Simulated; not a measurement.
# Sm2O12Ba4Re2, PBE: a self-consistent calculation at fixed positions

Program: an electronic-structure code (development build), plane waves with its own PAW datasets. The cell is a slab in vacuum. It was generated, and needn't be a real material.

## Input

Lengths are in Å, energies in eV and positions fractional. Keys for the starting density, mixing and convergence are left out.

```yaml
crystal:
  lattice:
    - [5.654743, 0.0, 0.0]
    - [0.51887, -8.499158, 0.0]
    - [0.0, 0.0, 18.520288]
  atoms:
    - { symbol: Sm, position: [0.367105, 0.889686, 0.118055] }
    - { symbol: Sm, position: [0.88376, 0.398492, 0.278698] }
    - { symbol: O, position: [0.624978, 0.365371, 0.040625] }
    - { symbol: O, position: [0.115365, 0.904494, 0.197859] }
    - { symbol: O, position: [0.133656, 0.875196, 0.037932] }
    - { symbol: O, position: [0.625739, 0.395053, 0.19199] }
    - { symbol: O, position: [0.622274, 0.883538, 0.044326] }
    - { symbol: O, position: [0.128372, 0.387418, 0.193612] }
    - { symbol: O, position: [0.129242, 0.373718, 0.04076] }
    - { symbol: O, position: [0.629339, 0.897659, 0.200071] }
    - { symbol: O, position: [0.389618, 0.642387, 0.117524] }
    - { symbol: O, position: [0.867156, 0.148448, 0.273286] }
    - { symbol: O, position: [0.377808, 0.139519, 0.116314] }
    - { symbol: O, position: [0.876746, 0.645861, 0.281964] }
    - { symbol: Ba, position: [0.858204, 0.630286, 0.115813] }
    - { symbol: Ba, position: [0.397628, 0.152828, 0.280407] }
    - { symbol: Ba, position: [0.865205, 0.144027, 0.116708] }
    - { symbol: Ba, position: [0.351197, 0.645136, 0.273285] }
    - { symbol: Re, position: [0.378092, 0.372844, 0.116631] }
    - { symbol: Re, position: [0.881721, 0.915946, 0.276284] }
kpoints:
  mp_grid: { grid: [3, 2, 1], shift: [0.0, 0.0, 0.0] }
magnetization:
  spin_polarized: false
scf:
  occupations: { method: fermi_dirac }
  lower_state_search: "off"
hamiltonian:
  pseudopotentials: { kind: paw }
  xc: pbe
basis:
  ecutwfc: 420
```

## Result

- Free energy: -68830.2371 eV per cell, -3441.5119 eV per atom (its zero depends on the PAW datasets)
- Energy extrapolated to zero smearing: -68829.5684 eV per cell
- Valence electrons: 174
- k-points at the start of the run: 4
- Spin: not polarised

Electrons near each atom are the smooth valence density's integral over a sphere (radii in Å: Sm 1.40, O 0.95, Ba 1.40, Re 1.40). The spheres may overlap, only waves up to 11 Å⁻¹ are summed, and the values aren't ionic charges.

| Atom | Electrons |
|---|---|
| Sm 1 | 14.71 |
| Sm 2 | 14.24 |
| O 3 | 5.51 |
| O 4 | 5.71 |
| O 5 | 5.48 |
| O 6 | 5.72 |
| O 7 | 5.51 |
| O 8 | 5.73 |
| O 9 | 5.49 |
| O 10 | 5.66 |
| O 11 | 5.62 |
| O 12 | 5.71 |
| O 13 | 5.68 |
| O 14 | 5.62 |
| Ba 15 | 7.37 |
| Ba 16 | 7.39 |
| Ba 17 | 7.40 |
| Ba 18 | 7.38 |
| Re 19 | 13.92 |
| Re 20 | 13.74 |

Long-wave Fourier components of the smooth valence density, as its integral over the cell times exp(-iG·r), in electrons:

| h k l | d, Å | Re | Im |
|---|---|---|---|
| 0 0 1 | 18.520 | 66.5 | -130 |
| 0 0 2 | 9.260 | -46.1 | -64.2 |
| 0 1 0 | 8.499 | 2.06 | -3.76 |
| 0 1 1 | 7.725 | -1.63 | -2.61 |
| 0 1 -1 | 7.725 | 4.09 | 0.22 |
| 0 1 2 | 6.262 | -1.26 | -0.28 |
| 0 1 -2 | 6.262 | 0.73 | 2.52 |
| 0 0 3 | 6.173 | -8.13 | -0.15 |
| 1 0 0 | 5.644 | -0.02 | 0.42 |
| 1 0 1 | 5.399 | -10.2 | -19.4 |
| 1 0 -1 | 5.399 | -21.1 | -8.72 |
| 0 1 3 | 4.995 | -0.64 | -0.34 |
| 0 1 -3 | 4.995 | -0.92 | -0.17 |
| 1 1 0 | 4.840 | 0.85 | -0.20 |

This state isn't known to be the ground state.
